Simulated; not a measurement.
# S2DySr, r2SCAN: a self-consistent calculation at fixed positions

Program: an electronic-structure code (development build), plane waves with its own PAW datasets. The cell is a known structure type with other elements put in, then strained and with its atoms displaced. It was generated, and needn't be a real material.

## Input

Lengths are in Å, energies in eV and positions fractional. Keys for the starting density, mixing and convergence are left out.

```yaml
crystal:
  lattice:
    - [4.141593, -0.006203, -0.018059]
    - [-2.076168, 3.565927, 0.005554]
    - [-2.103378, 1.183868, 7.019418]
  atoms:
    - { symbol: S, position: [0.253576, 0.732618, 0.77431] }
    - { symbol: S, position: [0.761127, 0.238794, 0.216327] }
    - { symbol: Dy, position: [0.956379, 0.980835, 0.002187] }
    - { symbol: Sr, position: [0.524278, 0.518194, 0.501318] }
kpoints:
  mp_grid: { grid: [5, 5, 3], shift: [0.5, 0.0, 0.0] }
magnetization:
  spin_polarized: false
scf:
  occupations: { method: fermi_dirac }
  lower_state_search: standard
hamiltonian:
  pseudopotentials: { kind: paw }
  xc: r2scan
basis:
  ecutwfc: 500
```

## Result

- Free energy: -15989.6868 eV per cell, -3997.4217 eV per atom (its zero depends on the PAW datasets)
- Energy extrapolated to zero smearing: -15989.5094 eV per cell
- Valence electrons: 42
- k-points at the start of the run: 38
- Spin: not polarised

Electrons near each atom are the smooth valence density's integral over a sphere (radii in Å: S 1.32, Dy 1.40, Sr 1.40). The spheres may overlap, only waves up to 11 Å⁻¹ are summed, and the values aren't ionic charges.

| Atom | Electrons |
|---|---|
| S 1 | 5.41 |
| S 2 | 5.43 |
| Dy 3 | 17.86 |
| Sr 4 | 8.03 |

Long-wave Fourier components of the smooth valence density, as its integral over the cell times exp(-iG·r), in electrons:

| h k l | d, Å | Re | Im |
|---|---|---|---|
| 0 0 1 | 7.011 | 11.6 | -0.12 |
| 1 -1 -1 | 3.538 | 7.07 | 2.73 |
| 1 0 0 | 3.520 | 8.26 | 4.63 |
| 0 1 0 | 3.514 | 8.34 | 2.30 |
| 0 0 2 | 3.506 | 13.0 | -0.86 |
| 1 0 -1 | 3.394 | 12.0 | 3.65 |
| 1 -1 0 | 3.387 | 12.4 | 2.80 |
| 0 1 1 | 3.372 | 12.5 | 0.04 |
| 1 -1 -2 | 2.971 | 21.9 | 1.19 |
| 0 1 -1 | 2.952 | 22.1 | 1.51 |
| 1 0 1 | 2.945 | 21.7 | 2.42 |
| 1 0 -2 | 2.736 | 5.59 | 4.29 |
| 1 -1 1 | 2.720 | 6.87 | 1.94 |
| 0 1 2 | 2.716 | 6.24 | 1.42 |

This state isn't known to be the ground state.
